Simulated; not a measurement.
# VAs3, LDA +U: a self-consistent calculation at fixed positions

Program: an electronic-structure code (development build), plane waves with its own PAW datasets. The cell is a known structure type with other elements put in, at an estimated volume. It was generated, and needn't be a real material.

## Input

Lengths are in Å, energies in eV and positions fractional. Keys for the starting density, mixing and convergence are left out.

```yaml
crystal:
  lattice:
    - [4.293732, 0.0, 0.0]
    - [0.0, 4.293732, 0.0]
    - [0.0, 0.0, 4.293732]
  atoms:
    - { symbol: V, position: [0.0, 0.0, 0.0] }
    - { symbol: As, position: [0.0, 0.5, 0.5] }
    - { symbol: As, position: [0.5, 0.0, 0.5] }
    - { symbol: As, position: [0.5, 0.5, 0.0] }
kpoints:
  mp_grid: { grid: [4, 4, 4], shift: [0.0, 0.0, 0.0] }
magnetization:
  spin_polarized: false
scf:
  occupations: { method: fermi_dirac }
  lower_state_search: "off"
hamiltonian:
  pseudopotentials: { kind: paw }
  xc: lda
  hubbard:
    projectors: all-electron-ortho-atomic
    sites: [{ species: V, l: d, u: 5.98, j: 0.6 }]
basis:
  ecutwfc: 420
```

## Result

- Free energy: -17174.4915 eV per cell, -4293.6229 eV per atom (its zero depends on the PAW datasets)
- Energy extrapolated to zero smearing: -17174.4581 eV per cell
- Valence electrons: 58
- k-points at the start of the run: 10
- Spin: not polarised

Electrons near each atom are the smooth valence density's integral over a sphere (radii in Å: V 1.40, As 1.40). The spheres may overlap, only waves up to 11 Å⁻¹ are summed, and the values aren't ionic charges.

| Atom | Electrons |
|---|---|
| V 1 | 11.71 |
| As 2 | 13.82 |
| As 3 | 13.82 |
| As 4 | 13.82 |

Eigenvalues of the Hubbard occupation matrices (for one spin):

- V 1 3d: 0.08 0.08 0.08 0.83 0.83

Long-wave Fourier components of the smooth valence density, as its integral over the cell times exp(-iG·r), in electrons:

| h k l | d, Å | Re | Im |
|---|---|---|---|
| 0 0 1 | 4.294 | -1.86 | 0.00 |
| 0 1 0 | 4.294 | -1.86 | 0.00 |
| 1 0 0 | 4.294 | -1.86 | 0.00 |
| 0 1 1 | 3.036 | -1.76 | 0.00 |
| 0 1 -1 | 3.036 | -1.76 | 0.00 |
| 1 0 1 | 3.036 | -1.76 | 0.00 |
| 1 0 -1 | 3.036 | -1.76 | 0.00 |
| 1 1 0 | 3.036 | -1.76 | 0.00 |
| 1 -1 0 | 3.036 | -1.76 | 0.00 |
| 1 1 1 | 2.479 | 33.1 | 0.00 |
| 1 1 -1 | 2.479 | 33.1 | 0.00 |
| 1 -1 1 | 2.479 | 33.1 | 0.00 |
| 1 -1 -1 | 2.479 | 33.1 | 0.00 |
| 0 0 2 | 2.147 | 29.3 | 0.00 |

This state isn't known to be the ground state.
